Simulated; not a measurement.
# Rh3LaB, PBEsol with spin-orbit coupling: a self-consistent calculation at fixed positions

Program: an electronic-structure code (development build), plane waves with its own PAW datasets. The cell is strained, with displaced atoms. It was generated, and needn't be a real material.

## Input

Lengths are in Å, energies in eV and positions fractional. Keys for the starting density, mixing and convergence are left out.

```yaml
crystal:
  lattice:
    - [4.279178, 0.054665, 0.03457]
    - [0.054665, 4.23874, -0.010045]
    - [0.03457, -0.010045, 4.212379]
  atoms:
    - { symbol: Rh, position: [0.02545, 0.518825, 0.476785], spin: 1, spin_axis: [0.00821, -0.00238, 0.99996] }
    - { symbol: Rh, position: [0.500493, 0.996836, 0.520047], spin: 1, spin_axis: [0.00821, -0.00238, 0.99996] }
    - { symbol: Rh, position: [0.519401, 0.491708, 0.001662], spin: 1, spin_axis: [0.00821, -0.00238, 0.99996] }
    - { symbol: La, position: [0.947238, 0.977896, 0.002016] }
    - { symbol: B, position: [0.488076, 0.509826, 0.531142] }
kpoints:
  mp_grid: { grid: [4, 4, 4], shift: [0.0, 0.5, 0.0] }
magnetization:
  noncollinear: true
  spin_orbit: true
scf:
  occupations: { method: fermi_dirac }
hamiltonian:
  pseudopotentials: { kind: paw_fr }
  xc: pbesol
basis:
  ecutwfc: 420
```

## Result

- Free energy: -25343.5735 eV per cell, -5068.7147 eV per atom (its zero depends on the PAW datasets)
- Energy extrapolated to zero smearing: -25343.5204 eV per cell
- Valence electrons: 65
- k-points at the start of the run: 64
- Spin: spinor wavefunctions, with every site's spin moment under 0.01 μB

Electrons near each atom are the smooth valence density's integral over a sphere (radii in Å: Rh 1.40, La 1.40, B 1.15). The spheres may overlap, only waves up to 11 Å⁻¹ are summed, and the values aren't ionic charges.

| Atom | Electrons |
|---|---|
| Rh 1 | 16.46 |
| Rh 2 | 16.48 |
| Rh 3 | 16.52 |
| La 4 | 8.46 |
| B 5 | 3.38 |

Long-wave Fourier components of the smooth valence density, as its integral over the cell times exp(-iG·r), in electrons:

| h k l | d, Å | Re | Im |
|---|---|---|---|
| 1 0 0 | 4.278 | -9.35 | 1.49 |
| 0 1 0 | 4.238 | -8.86 | 2.18 |
| 0 0 1 | 4.212 | -8.62 | -0.08 |
| 1 1 0 | 3.050 | -5.42 | 3.98 |
| 1 0 1 | 3.026 | -5.59 | 1.32 |
| 0 1 -1 | 2.995 | -5.67 | -4.22 |
| 0 1 1 | 2.980 | -5.39 | 1.10 |
| 1 0 -1 | 2.977 | -5.18 | 7.47 |
| 1 -1 0 | 2.973 | -5.61 | -0.17 |
| 1 1 1 | 2.480 | 28.0 | -1.51 |
| 1 1 -1 | 2.461 | 26.9 | -1.92 |
| 1 -1 1 | 2.446 | 27.5 | -1.50 |
| 1 -1 -1 | 2.412 | 27.1 | -1.97 |
| 2 0 0 | 2.139 | 23.4 | -2.97 |

This state isn't known to be the ground state.
